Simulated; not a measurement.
# Fe2Rh2, PBE: a self-consistent calculation at fixed positions

Program: an electronic-structure code (development build), plane waves with its own PAW datasets. The cell is a known structure type with other elements put in, at an estimated volume, with no exact symmetry. It was generated, and needn't be a real material.

## Input

Lengths are in Å, energies in eV and positions fractional. Keys for the starting density, mixing and convergence are left out.

```yaml
crystal:
  lattice:
    - [3.950805, -0.01951, 0.01769]
    - [-0.01951, 3.782465, -0.059656]
    - [0.016024, -0.05404, 3.384655]
  atoms:
    - { symbol: Fe, position: [0.509659, 0.508446, 0.997236], spin: 3.71, spin_axis: [0.0, 0.0, 1.0] }
    - { symbol: Rh, position: [0.976347, 0.461638, 0.545502] }
    - { symbol: Rh, position: [0.516713, 0.992053, 0.54642] }
    - { symbol: Fe, position: [0.976117, 0.988769, 0.000275], spin: 3.71, spin_axis: [0.86603, 0.0, 0.5] }
kpoints:
  mp_grid: { grid: [5, 5, 5], shift: [0.0, 0.0, 0.0] }
magnetization:
  noncollinear: true
  spin_orbit: false
scf:
  occupations: { method: gaussian, width: 0.131 }
hamiltonian:
  pseudopotentials: { kind: paw }
  xc: pbe
basis:
  ecutwfc: 420
```

## Result

The moments were held by a constraint that the input above leaves out: spin_locking {"lock_directions": true}.

- Free energy: -21766.1179 eV per cell, -5441.5295 eV per atom (its zero depends on the PAW datasets)
- Energy extrapolated to zero smearing: -21766.0929 eV per cell
- Valence electrons: 66
- k-points at the start of the run: 63
- Spin: spinor wavefunctions
- Total spin moment of the cell: about (2.5, 0.0, 4.4) μB

Electrons near each atom are the smooth valence density's integral over a sphere (radii in Å: Fe 1.40, Rh 1.40). The spheres may overlap, only waves up to 11 Å⁻¹ are summed, and the values aren't ionic charges. The spin moments are the program's own, under a smooth weight round each atom that overlaps its neighbours', so an atom can show some of a neighbour's spin and they needn't add up to the total.

| Atom | Electrons | Spin moment (x, y, z), μB |
|---|---|---|
| Fe 1 | 15.99 | 0.01, 0.00, 2.45 |
| Rh 2 | 16.61 | 0.20, 0.00, 0.29 |
| Rh 3 | 16.61 | 0.14, 0.00, 0.33 |
| Fe 4 | 16.01 | 2.09, 0.00, 1.21 |

Long-wave Fourier components of the smooth valence density, as the integral over the cell of the density times exp(-iG·r), in electrons:

| h k l | d, Å | Re | Im |
|---|---|---|---|
| 1 0 0 | 3.950 | -0.19 | 6.00 |
| 0 1 0 | 3.781 | 0.34 | -0.80 |
| 0 0 1 | 3.383 | 1.85 | 6.91 |
| 1 -1 0 | 2.745 | 1.98 | 3.23 |
| 1 1 0 | 2.718 | 2.31 | -2.06 |
| 1 0 1 | 2.581 | -0.74 | -0.33 |
| 0 1 -1 | 2.562 | -0.72 | 3.02 |
| 1 0 -1 | 2.558 | 0.61 | 0.21 |
| 0 1 1 | 2.482 | 0.23 | 2.78 |
| 1 -1 1 | 2.163 | 31.6 | -5.16 |
| 1 1 -1 | 2.136 | 30.3 | 7.07 |
| 1 1 1 | 2.102 | 31.0 | -0.63 |
| 1 -1 -1 | 2.102 | 31.6 | 2.84 |
| 2 0 0 | 1.975 | 28.7 | 1.99 |
